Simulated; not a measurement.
# SrAs3Co, PBE: a self-consistent calculation at fixed positions

Program: an electronic-structure code (development build), plane waves with its own PAW datasets. The cell is a known structure type with other elements put in, at an estimated volume. It was generated, and needn't be a real material.

## Input

Lengths are in Å, energies in eV and positions fractional. Keys for the starting density, mixing and convergence are left out.

```yaml
crystal:
  lattice:
    - [4.449398, 0.0, 0.0]
    - [0.0, 4.449398, 0.0]
    - [0.0, 0.0, 4.449398]
  atoms:
    - { symbol: Sr, position: [0.0, 0.0, 0.0] }
    - { symbol: As, position: [0.0, 0.5, 0.5] }
    - { symbol: As, position: [0.5, 0.0, 0.5] }
    - { symbol: As, position: [0.5, 0.5, 0.0] }
    - { symbol: Co, position: [0.5, 0.5, 0.5] }
kpoints:
  mp_grid: { grid: [4, 4, 4], shift: [0.5, 0.5, 0.5] }
magnetization:
  spin_polarized: false
scf:
  occupations: { method: fermi_dirac }
  lower_state_search: "off"
hamiltonian:
  pseudopotentials: { kind: paw }
  xc: pbe
basis:
  ecutwfc: 420
```

## Result

- Free energy: -23238.5822 eV per cell, -4647.7164 eV per atom (its zero depends on the PAW datasets)
- Energy extrapolated to zero smearing: -23238.4974 eV per cell
- Valence electrons: 72
- k-points at the start of the run: 4
- Spin: not polarised

Electrons near each atom are the smooth valence density's integral over a sphere (radii in Å: Sr 1.40, As 1.40, Co 1.39). The spheres may overlap, only waves up to 11 Å⁻¹ are summed, and the values aren't ionic charges.

| Atom | Electrons |
|---|---|
| Sr 1 | 8.23 |
| As 2 | 14.30 |
| As 3 | 14.30 |
| As 4 | 14.30 |
| Co 5 | 17.76 |

Long-wave Fourier components of the smooth valence density, as its integral over the cell times exp(-iG·r), in electrons:

| h k l | d, Å | Re | Im |
|---|---|---|---|
| 0 0 1 | 4.449 | -20.2 | 0.00 |
| 0 1 0 | 4.449 | -20.2 | 0.00 |
| 1 0 0 | 4.449 | -20.2 | 0.00 |
| 0 1 1 | 3.146 | 7.45 | 0.00 |
| 0 1 -1 | 3.146 | 7.45 | 0.00 |
| 1 0 1 | 3.146 | 7.45 | 0.00 |
| 1 0 -1 | 3.146 | 7.45 | 0.00 |
| 1 1 0 | 3.146 | 7.45 | 0.00 |
| 1 -1 0 | 3.146 | 7.45 | 0.00 |
| 1 1 1 | 2.569 | 19.0 | 0.00 |
| 1 1 -1 | 2.569 | 19.0 | 0.00 |
| 1 -1 1 | 2.569 | 19.0 | 0.00 |
| 1 -1 -1 | 2.569 | 19.0 | 0.00 |
| 0 0 2 | 2.225 | 37.2 | 0.00 |

This state isn't known to be the ground state.
